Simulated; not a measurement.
# S5Sn2Ni2, BLYP +U: a self-consistent calculation at fixed positions

Program: an electronic-structure code (development build), plane waves with its own PAW datasets. The cell is a known structure type with other elements put in, at an estimated volume. It was generated, and needn't be a real material.

## Input

Lengths are in Å, energies in eV and positions fractional. Keys for the starting density, mixing and convergence are left out.

```yaml
crystal:
  lattice:
    - [3.78998696, 0.0, 0.0]
    - [-1.89499398, 3.2822276, 0.0]
    - [-1.89499398, 1.0940762, 15.1829143]
  atoms:
    - { symbol: S, position: [0.607, 0.393, 0.821] }
    - { symbol: S, position: [0.469, 0.531, 0.407] }
    - { symbol: S, position: [0.744, 0.256, 0.232] }
    - { symbol: S, position: [0.005, 0.995, 0.015] }
    - { symbol: S, position: [0.868, 0.132, 0.604] }
    - { symbol: Sn, position: [0.106, 0.894, 0.318] }
    - { symbol: Sn, position: [0.921, 0.079, 0.763] }
    - { symbol: Ni, position: [0.691, 0.309, 0.073], spin: 2.0 }
    - { symbol: Ni, position: [0.521, 0.479, 0.563], spin: -2.0 }
kpoints:
  mp_grid: { grid: [6, 6, 2], shift: [0.5, 0.5, 0.5] }
magnetization:
  spin_polarized: true
scf:
  occupations: { method: fermi_dirac, width: 0.0809 }
hamiltonian:
  pseudopotentials: { kind: paw }
  xc: blyp
  hubbard:
    projectors: all-electron-ortho-atomic
    sites: [{ species: Ni, l: d, u_eff: 5.08 }]
basis:
  ecutwfc: 420
```

## Result

- Free energy: -28307.8198 eV per cell, -3145.3133 eV per atom (its zero depends on the PAW datasets)
- Energy extrapolated to zero smearing: -28307.7793 eV per cell
- Valence electrons: 94
- k-points at the start of the run: 36 (the crystal's symmetry wasn't imposed)
- Spin: collinear
- Total spin moment of the cell: about 0.7 μB

Electrons near each atom are the smooth valence density's integral over a sphere (radii in Å: S 1.32, Sn 1.40, Ni 1.38). The spheres may overlap, only waves up to 11 Å⁻¹ are summed, and the values aren't ionic charges. The spin moments are the program's own, from other spheres that don't overlap.

| Atom | Electrons | Spin moment, μB |
|---|---|---|
| S 1 | 5.56 | -0.01 |
| S 2 | 5.43 | -0.02 |
| S 3 | 5.45 | -0.01 |
| S 4 | 5.34 | 0.14 |
| S 5 | 5.53 | -0.03 |
| Sn 6 | 12.35 | -0.02 |
| Sn 7 | 12.57 | 0.00 |
| Ni 8 | 17.30 | 1.54 |
| Ni 9 | 17.70 | -0.94 |

Long-wave Fourier components of the smooth valence density, as its integral over the cell times exp(-iG·r), in electrons:

| h k l | d, Å | Re | Im |
|---|---|---|---|
| 0 0 1 | 15.183 | -5.48 | -0.60 |
| 0 0 2 | 7.591 | 2.18 | -12.6 |
| 0 0 3 | 5.061 | 6.27 | -6.56 |
| 0 0 4 | 3.796 | 3.94 | -44.2 |
| 0 1 0 | 3.274 | -4.99 | -20.2 |
| 1 -1 -1 | 3.274 | -5.03 | -20.2 |
| 1 0 0 | 3.274 | -4.99 | 20.2 |
| 0 1 1 | 3.249 | 13.4 | -13.5 |
| 1 -1 0 | 3.249 | 13.4 | -13.5 |
| 1 0 -1 | 3.249 | 13.4 | 13.5 |
| 0 1 -1 | 3.154 | 4.69 | -10.9 |
| 1 -1 -2 | 3.154 | 4.70 | -10.9 |
| 1 0 1 | 3.154 | 4.69 | 10.9 |
| 0 1 2 | 3.088 | -36.8 | 8.40 |

This state isn't known to be the ground state.
